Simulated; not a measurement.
# Pt4Bi2Sr4, PBE: a self-consistent calculation at fixed positions

Program: an electronic-structure code (development build), plane waves with its own PAW datasets. The cell is a known structure type with other elements put in, at an estimated volume. It was generated, and needn't be a real material.

## Input

Lengths are in Å, energies in eV and positions fractional. Keys for the starting density, mixing and convergence are left out.

```yaml
crystal:
  lattice:
    - [5.182241, 3.023142, 0.0]
    - [5.182241, -3.023142, 0.0]
    - [1.909536, 0.0, -8.160585]
  atoms:
    - { symbol: Pt, position: [0.27382, 0.99836, 0.99744] }
    - { symbol: Pt, position: [0.00164, 0.72618, 0.50256] }
    - { symbol: Pt, position: [0.72618, 0.00164, 0.00256] }
    - { symbol: Pt, position: [0.99836, 0.27382, 0.49744] }
    - { symbol: Bi, position: [0.1312, 0.8688, 0.75] }
    - { symbol: Bi, position: [0.8688, 0.1312, 0.25] }
    - { symbol: Sr, position: [0.49302, 0.21062, 0.64778] }
    - { symbol: Sr, position: [0.78938, 0.50698, 0.85222] }
    - { symbol: Sr, position: [0.50698, 0.78938, 0.35222] }
    - { symbol: Sr, position: [0.21062, 0.49302, 0.14778] }
kpoints:
  mp_grid: { grid: [4, 4, 3], shift: [0.0, 0.0, 0.0] }
magnetization:
  spin_polarized: false
scf:
  occupations: { method: fermi_dirac }
  lower_state_search: "off"
hamiltonian:
  pseudopotentials: { kind: paw }
  xc: pbe
basis:
  ecutwfc: 420
```

## Result

- Free energy: -89069.6683 eV per cell, -8906.9668 eV per atom (its zero depends on the PAW datasets)
- Energy extrapolated to zero smearing: -89069.5793 eV per cell
- Valence electrons: 142
- k-points at the start of the run: 17
- Spin: not polarised

Electrons near each atom are the smooth valence density's integral over a sphere (radii in Å: Pt 1.40, Bi 1.40, Sr 1.40). The spheres may overlap, only waves up to 11 Å⁻¹ are summed, and the values aren't ionic charges.

| Atom | Electrons |
|---|---|
| Pt 1 | 16.99 |
| Pt 2 | 16.99 |
| Pt 3 | 16.99 |
| Pt 4 | 16.99 |
| Bi 5 | 13.01 |
| Bi 6 | 13.01 |
| Sr 7 | 8.08 |
| Sr 8 | 8.08 |
| Sr 9 | 8.08 |
| Sr 10 | 8.08 |

Long-wave Fourier components of the smooth valence density, as its integral over the cell times exp(-iG·r), in electrons:

| h k l | d, Å | Re | Im |
|---|---|---|---|
| 0 1 0 | 5.187 | 30.8 | 0.00 |
| 1 0 0 | 5.187 | 30.8 | 0.00 |
| 1 1 0 | 5.046 | 6.59 | 0.00 |
| 0 1 1 | 4.630 | 16.5 | 0.00 |
| 1 0 1 | 4.630 | -16.5 | 0.00 |
| 0 1 -1 | 4.162 | 28.8 | 0.00 |
| 1 0 -1 | 4.162 | -28.8 | 0.00 |
| 0 0 2 | 4.080 | 26.7 | 0.00 |
| 1 1 2 | 3.599 | -1.80 | 0.00 |
| 0 1 2 | 3.407 | 1.05 | 0.00 |
| 1 0 2 | 3.407 | 1.05 | 0.00 |
| 0 1 -2 | 3.039 | 18.3 | 0.00 |
| 1 0 -2 | 3.039 | 18.3 | 0.00 |
| 1 -1 0 | 3.023 | -12.1 | 0.00 |

This state isn't known to be the ground state.
